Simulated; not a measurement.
# Pt5Sr, r2SCAN: a self-consistent calculation at fixed positions

Program: an electronic-structure code (development build), plane waves with its own PAW datasets. The cell is strained, with displaced atoms. It was generated, and needn't be a real material.

## Input

Lengths are in Å, energies in eV and positions fractional. Keys for the starting density, mixing and convergence are left out.

```yaml
crystal:
  lattice:
    - [5.318057, 0.00035, -0.010033]
    - [-2.658725, 4.591726, 0.017691]
    - [-0.008113, 0.011834, 4.296145]
  atoms:
    - { symbol: Pt, position: [0.471769, 0.97342, 0.491886] }
    - { symbol: Pt, position: [0.490809, 0.504117, 0.507815] }
    - { symbol: Pt, position: [0.002291, 0.49157, 0.511523] }
    - { symbol: Pt, position: [0.313702, 0.662082, 0.99551] }
    - { symbol: Pt, position: [0.696045, 0.347295, 0.006396] }
    - { symbol: Sr, position: [0.001654, 0.987214, 0.006392] }
kpoints:
  mp_grid: { grid: [4, 4, 4], shift: [0.0, 0.5, 0.5] }
magnetization:
  spin_polarized: false
scf:
  occupations: { method: fermi_dirac }
  lower_state_search: "off"
hamiltonian:
  pseudopotentials: { kind: paw }
  xc: r2scan
basis:
  ecutwfc: 500
```

## Result

- Free energy: -66241.9410 eV per cell, -11040.3235 eV per atom (its zero depends on the PAW datasets)
- Energy extrapolated to zero smearing: -66241.8885 eV per cell
- Valence electrons: 100
- k-points at the start of the run: 32
- Spin: not polarised

Electrons near each atom are the smooth valence density's integral over a sphere (radii in Å: Pt 1.40, Sr 1.40). The spheres may overlap, only waves up to 11 Å⁻¹ are summed, and the values aren't ionic charges.

| Atom | Electrons |
|---|---|
| Pt 1 | 17.28 |
| Pt 2 | 17.25 |
| Pt 3 | 17.40 |
| Pt 4 | 17.35 |
| Pt 5 | 17.22 |
| Sr 6 | 8.15 |

Long-wave Fourier components of the smooth valence density, as its integral over the cell times exp(-iG·r), in electrons:

| h k l | d, Å | Re | Im |
|---|---|---|---|
| 1 0 0 | 4.602 | -17.7 | -3.31 |
| 1 -1 0 | 4.602 | -24.2 | 1.39 |
| 0 1 0 | 4.592 | -23.5 | 3.00 |
| 0 0 1 | 4.296 | -7.18 | 0.55 |
| 1 -1 -1 | 3.150 | 3.73 | -2.23 |
| 0 1 1 | 3.146 | 3.32 | -2.87 |
| 1 0 -1 | 3.141 | 7.13 | 2.35 |
| 1 0 1 | 3.140 | 8.47 | 3.68 |
| 1 -1 1 | 3.131 | 2.18 | -1.82 |
| 0 1 -1 | 3.128 | 4.32 | 1.22 |
| 2 -1 0 | 2.659 | 12.7 | 0.22 |
| 1 1 0 | 2.653 | 13.4 | -4.18 |
| 1 -2 0 | 2.653 | 13.3 | -0.79 |
| 2 0 0 | 2.301 | 14.6 | 4.10 |

This state isn't known to be the ground state.
